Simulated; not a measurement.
# Pd4Ge4, PBE: a self-consistent calculation at fixed positions

Program: an electronic-structure code (development build), plane waves with its own PAW datasets. The cell is disordered. It was generated, and needn't be a real material.

## Input

Lengths are in Å, energies in eV and positions fractional. Keys for the starting density, mixing and convergence are left out.

```yaml
crystal:
  lattice:
    - [4.364162, 1.395418, 0.149845]
    - [-0.203076, 5.696854, -0.165472]
    - [0.0814, 0.781952, 5.129662]
  atoms:
    - { symbol: Pd, position: [0.183006, 0.226457, 0.329907] }
    - { symbol: Pd, position: [0.991147, 0.623744, 0.641715] }
    - { symbol: Pd, position: [0.600403, 0.449752, 0.422638] }
    - { symbol: Pd, position: [0.176807, 0.679013, 0.098431] }
    - { symbol: Ge, position: [0.619503, 0.873628, 0.042071] }
    - { symbol: Ge, position: [0.41024, 0.293786, 0.868545] }
    - { symbol: Ge, position: [0.404326, 0.84901, 0.637322] }
    - { symbol: Ge, position: [0.968479, 0.128389, 0.881232] }
kpoints:
  mp_grid: { grid: [4, 4, 4], shift: [0.0, 0.0, 0.0] }
magnetization:
  spin_polarized: false
scf:
  occupations: { method: fermi_dirac }
  lower_state_search: "off"
hamiltonian:
  pseudopotentials: { kind: paw }
  xc: pbe
basis:
  ecutwfc: 420
```

## Result

- Free energy: -45070.6575 eV per cell, -5633.8322 eV per atom (its zero depends on the PAW datasets)
- Energy extrapolated to zero smearing: -45070.5884 eV per cell
- Valence electrons: 128
- k-points at the start of the run: 36
- Spin: not polarised

Electrons near each atom are the smooth valence density's integral over a sphere (radii in Å: Pd 1.40, Ge 1.40). The spheres may overlap, only waves up to 11 Å⁻¹ are summed, and the values aren't ionic charges.

| Atom | Electrons |
|---|---|
| Pd 1 | 17.40 |
| Pd 2 | 17.45 |
| Pd 3 | 17.43 |
| Pd 4 | 17.55 |
| Ge 5 | 13.23 |
| Ge 6 | 13.31 |
| Ge 7 | 13.18 |
| Ge 8 | 13.16 |

Long-wave Fourier components of the smooth valence density, as its integral over the cell times exp(-iG·r), in electrons:

| h k l | d, Å | Re | Im |
|---|---|---|---|
| 0 1 0 | 5.465 | -9.63 | 2.81 |
| 0 0 1 | 5.141 | 2.62 | 5.38 |
| 1 0 0 | 4.406 | -1.12 | -19.5 |
| 1 1 0 | 3.974 | -5.72 | 1.11 |
| 0 1 1 | 3.947 | 13.0 | 9.16 |
| 0 1 -1 | 3.570 | 23.4 | -2.78 |
| 1 0 1 | 3.455 | -1.99 | 0.34 |
| 1 1 1 | 3.363 | -2.86 | 16.0 |
| 1 0 -1 | 3.246 | 7.57 | -5.05 |
| 1 -1 0 | 3.062 | 1.60 | -0.58 |
| 1 1 -1 | 2.963 | 4.65 | 18.5 |
| 0 2 0 | 2.732 | -19.4 | -2.54 |
| 1 2 0 | 2.653 | -15.3 | -21.0 |
| 1 -1 -1 | 2.645 | -4.83 | 28.3 |

This state isn't known to be the ground state.
